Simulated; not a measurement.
# Dy2H6O6, PBE: a self-consistent calculation at fixed positions

Program: an electronic-structure code (development build), plane waves with its own PAW datasets. The cell is strained, with displaced atoms. It was generated, and needn't be a real material.

## Input

Lengths are in Å, energies in eV and positions fractional. Keys for the starting density, mixing and convergence are left out.

```yaml
crystal:
  lattice:
    - [6.146927, 0.132606, 0.118735]
    - [-2.958623, 5.32849, -0.185328]
    - [0.067565, -0.082765, 3.511505]
  atoms:
    - { symbol: Dy, position: [0.334458, 0.664127, 0.251557] }
    - { symbol: Dy, position: [0.667083, 0.333155, 0.754671] }
    - { symbol: H, position: [0.292213, 0.150542, 0.250859] }
    - { symbol: H, position: [0.139975, 0.291008, 0.749777] }
    - { symbol: H, position: [0.85493, 0.14168, 0.249324] }
    - { symbol: H, position: [0.712231, 0.852494, 0.742531] }
    - { symbol: H, position: [0.859741, 0.708277, 0.252295] }
    - { symbol: H, position: [0.152819, 0.860805, 0.747208] }
    - { symbol: O, position: [0.396247, 0.313767, 0.250672] }
    - { symbol: O, position: [0.082034, 0.395914, 0.74874] }
    - { symbol: O, position: [0.693086, 0.087126, 0.252727] }
    - { symbol: O, position: [0.59888, 0.686599, 0.750481] }
    - { symbol: O, position: [0.915752, 0.605676, 0.253076] }
    - { symbol: O, position: [0.30748, 0.915877, 0.741891] }
kpoints:
  mp_grid: { grid: [4, 4, 5], shift: [0.0, 0.5, 0.0] }
magnetization:
  spin_polarized: false
scf:
  occupations: { method: fermi_dirac }
  lower_state_search: "off"
hamiltonian:
  pseudopotentials: { kind: paw }
  xc: pbe
basis:
  ecutwfc: 420
```

## Result

- Free energy: -24710.8649 eV per cell, -1765.0618 eV per atom (its zero depends on the PAW datasets)
- Energy extrapolated to zero smearing: -24710.0909 eV per cell
- Valence electrons: 82
- k-points at the start of the run: 40
- Spin: not polarised

Electrons near each atom are the smooth valence density's integral over a sphere (radii in Å: Dy 1.40, H 0.66, O 0.95). The spheres may overlap, only waves up to 11 Å⁻¹ are summed, and the values aren't ionic charges.

| Atom | Electrons |
|---|---|
| Dy 1 | 17.90 |
| Dy 2 | 17.90 |
| H 3 | 1.27 |
| H 4 | 1.38 |
| H 5 | 1.29 |
| H 6 | 1.18 |
| H 7 | 1.46 |
| H 8 | 1.44 |
| O 9 | 5.95 |
| O 10 | 5.97 |
| O 11 | 5.95 |
| O 12 | 5.93 |
| O 13 | 5.99 |
| O 14 | 5.99 |

Long-wave Fourier components of the smooth valence density, as its integral over the cell times exp(-iG·r), in electrons:

| h k l | d, Å | Re | Im |
|---|---|---|---|
| 1 0 0 | 5.438 | -18.7 | -0.01 |
| 0 1 0 | 5.386 | -19.2 | -0.20 |
| 1 -1 0 | 5.235 | -18.3 | 0.24 |
| 0 0 1 | 3.506 | -0.26 | -0.01 |
| 1 1 0 | 3.161 | 15.3 | 0.00 |
| 2 -1 0 | 3.070 | 13.9 | -0.69 |
| 1 -2 0 | 3.042 | 14.2 | -0.70 |
| 0 1 -1 | 3.006 | -13.9 | -0.78 |
| 1 -1 1 | 2.994 | 14.0 | -0.71 |
| 1 0 1 | 2.962 | -13.4 | 0.58 |
| 1 0 -1 | 2.932 | 13.1 | 0.51 |
| 0 1 1 | 2.876 | 12.9 | -0.28 |
| 1 -1 -1 | 2.839 | -13.2 | 0.18 |
| 2 0 0 | 2.719 | -12.7 | 0.32 |

This state isn't known to be the ground state.
